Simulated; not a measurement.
# Cu2C2O6, a composed functional: a self-consistent calculation at fixed positions

Program: an electronic-structure code (development build), plane waves with its own PAW datasets. The cell is a known structure type with other elements put in, at an estimated volume. It was generated, and needn't be a real material.

## Input

Lengths are in Å, energies in eV and positions fractional. Keys for the starting density, mixing and convergence are left out.

```yaml
crystal:
  lattice:
    - [4.4349258, 0.0, 0.0]
    - [-2.2174634, 3.84076616, 0.0]
    - [-2.2174634, 1.28025539, 4.30102633]
  atoms:
    - { symbol: Cu, position: [0.0, 0.0, 0.0] }
    - { symbol: Cu, position: [0.5, 0.5, 0.5] }
    - { symbol: C, position: [0.25, 0.75, 0.75] }
    - { symbol: C, position: [0.75, 0.25, 0.25] }
    - { symbol: O, position: [0.5392, 0.75, 0.75] }
    - { symbol: O, position: [0.25, 0.0392, 0.75] }
    - { symbol: O, position: [0.9608, 0.4608, 0.75] }
    - { symbol: O, position: [0.4608, 0.25, 0.25] }
    - { symbol: O, position: [0.75, 0.9608, 0.25] }
    - { symbol: O, position: [0.0392, 0.5392, 0.25] }
kpoints:
  mp_grid: { grid: [5, 5, 4], shift: [0.5, 0.5, 0.5] }
magnetization:
  spin_polarized: false
scf:
  occupations: { method: gaussian, width: 0.0485 }
  lower_state_search: "off"
hamiltonian:
  pseudopotentials: { kind: paw }
  xc: { exchange: r2scan, correlation: pbesol }
basis:
  ecutwfc: 500
```

## Result

- Free energy: -17189.6456 eV per cell, -1718.9646 eV per atom (its zero depends on the PAW datasets)
- Energy extrapolated to zero smearing: -17189.6427 eV per cell
- Valence electrons: 82
- k-points at the start of the run: 30
- Spin: not polarised

Electrons near each atom are the smooth valence density's integral over a sphere (radii in Å: Cu 1.40, C 1.06, O 0.95). The spheres may overlap, only waves up to 11 Å⁻¹ are summed, and the values aren't ionic charges.

| Atom | Electrons |
|---|---|
| Cu 1 | 19.89 |
| Cu 2 | 19.89 |
| C 3 | 6.01 |
| C 4 | 6.01 |
| O 5 | 6.10 |
| O 6 | 6.10 |
| O 7 | 6.10 |
| O 8 | 6.10 |
| O 9 | 6.10 |
| O 10 | 6.10 |

Long-wave Fourier components of the smooth valence density, as the integral over the cell of the density times exp(-iG·r), in electrons:

| h k l | d, Å | Re | Im |
|---|---|---|---|
| 1 0 -1 | 3.300 | 20.9 | 0.00 |
| 1 -1 0 | 3.300 | 20.9 | 0.00 |
| 0 1 1 | 3.300 | 20.9 | 0.00 |
| 0 1 -1 | 2.470 | 33.4 | 0.00 |
| 1 0 1 | 2.470 | 33.4 | 0.00 |
| 1 -1 -2 | 2.470 | 33.4 | 0.00 |
| 1 -2 -1 | 2.217 | 17.7 | 0.00 |
| 1 1 0 | 2.217 | 17.7 | 0.00 |
| 2 -1 -1 | 2.217 | 17.7 | 0.00 |
| 0 0 2 | 2.151 | 1.43 | 0.00 |
| 1 -2 0 | 1.971 | 14.6 | 0.00 |
| 1 -2 -2 | 1.971 | -14.6 | 0.00 |
| 2 -1 0 | 1.971 | -14.6 | 0.00 |
| 2 -1 -2 | 1.971 | 14.6 | 0.00 |

This state isn't known to be the ground state.
